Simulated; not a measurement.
# CNH5, a composed functional: a self-consistent calculation at fixed positions

Program: an electronic-structure code (development build), plane waves with its own PAW datasets. The system is an isolated atom, molecule or cluster in a periodic box.

## Input

Lengths are in Å, energies in eV and positions fractional. Keys for the starting density, mixing and convergence are left out.

```yaml
crystal:
  lattice:
    - [10.926676, 0.0, 0.0]
    - [0.0, 10.901132, 0.0]
    - [0.0, 0.0, 9.730784]
  atoms:
    - { symbol: C, position: [0.544783, 0.541404321, 0.531674856] }
    - { symbol: "N", position: [0.440840635, 0.465339896, 0.555101566] }
    - { symbol: H, position: [0.621770114, 0.488177804, 0.571729247] }
    - { symbol: H, position: [0.527905521, 0.620883824, 0.575286487] }
    - { symbol: H, position: [0.553411361, 0.542872987, 0.424713513] }
    - { symbol: H, position: [0.378229886, 0.472374488, 0.476960849] }
    - { symbol: H, position: [0.466473563, 0.379116176, 0.557336459] }
kpoints:
  mp_grid: { grid: [1, 1, 1], shift: [0.0, 0.0, 0.0] }
magnetization:
  spin_polarized: false
scf:
  occupations: { method: fermi_dirac }
  lower_state_search: "off"
hamiltonian:
  pseudopotentials: { kind: paw }
  xc: { exchange: r2scan, correlation: pbe }
basis:
  ecutwfc: 500
```

## Result

- Free energy: -717.4100 eV per cell, -102.4871 eV per atom (its zero depends on the PAW datasets)
- Energy extrapolated to zero smearing: -717.4100 eV per cell
- Valence electrons: 14
- k-points at the start of the run: 1
- Spin: not polarised

Electrons near each atom are the smooth valence density's integral over a sphere (radii in Å: C 1.06, N 1.02, H 0.66). The spheres may overlap, only waves up to 11 Å⁻¹ are summed, and the values aren't ionic charges.

| Atom | Electrons |
|---|---|
| C 1 | 4.97 |
| N 2 | 5.60 |
| H 3 | 0.89 |
| H 4 | 1.04 |
| H 5 | 0.96 |
| H 6 | 0.97 |
| H 7 | 1.05 |

Long-wave Fourier components of the smooth valence density, as its integral over the cell times exp(-iG·r), in electrons:

| h k l | d, Å | Re | Im |
|---|---|---|---|
| 1 0 0 | 10.927 | -12.4 | -0.47 |
| 0 1 0 | 10.901 | -12.8 | 0.00 |
| 0 0 1 | 9.731 | -12.6 | 3.13 |
| 1 1 0 | 7.717 | 10.2 | 0.38 |
| 1 -1 0 | 7.717 | 12.3 | 0.52 |
| 1 0 1 | 7.267 | 11.5 | -2.36 |
| 1 0 -1 | 7.267 | 10.9 | 3.21 |
| 0 1 1 | 7.259 | 11.7 | -2.80 |
| 0 1 -1 | 7.259 | 11.3 | 2.81 |
| 1 1 1 | 6.046 | -9.67 | 1.91 |
| 1 1 -1 | 6.046 | -8.79 | -2.62 |
| 1 -1 1 | 6.046 | -11.2 | 2.22 |
| 1 -1 -1 | 6.046 | -11.1 | -3.17 |
| 2 0 0 | 5.463 | 8.49 | 0.77 |

This state isn't known to be the ground state.
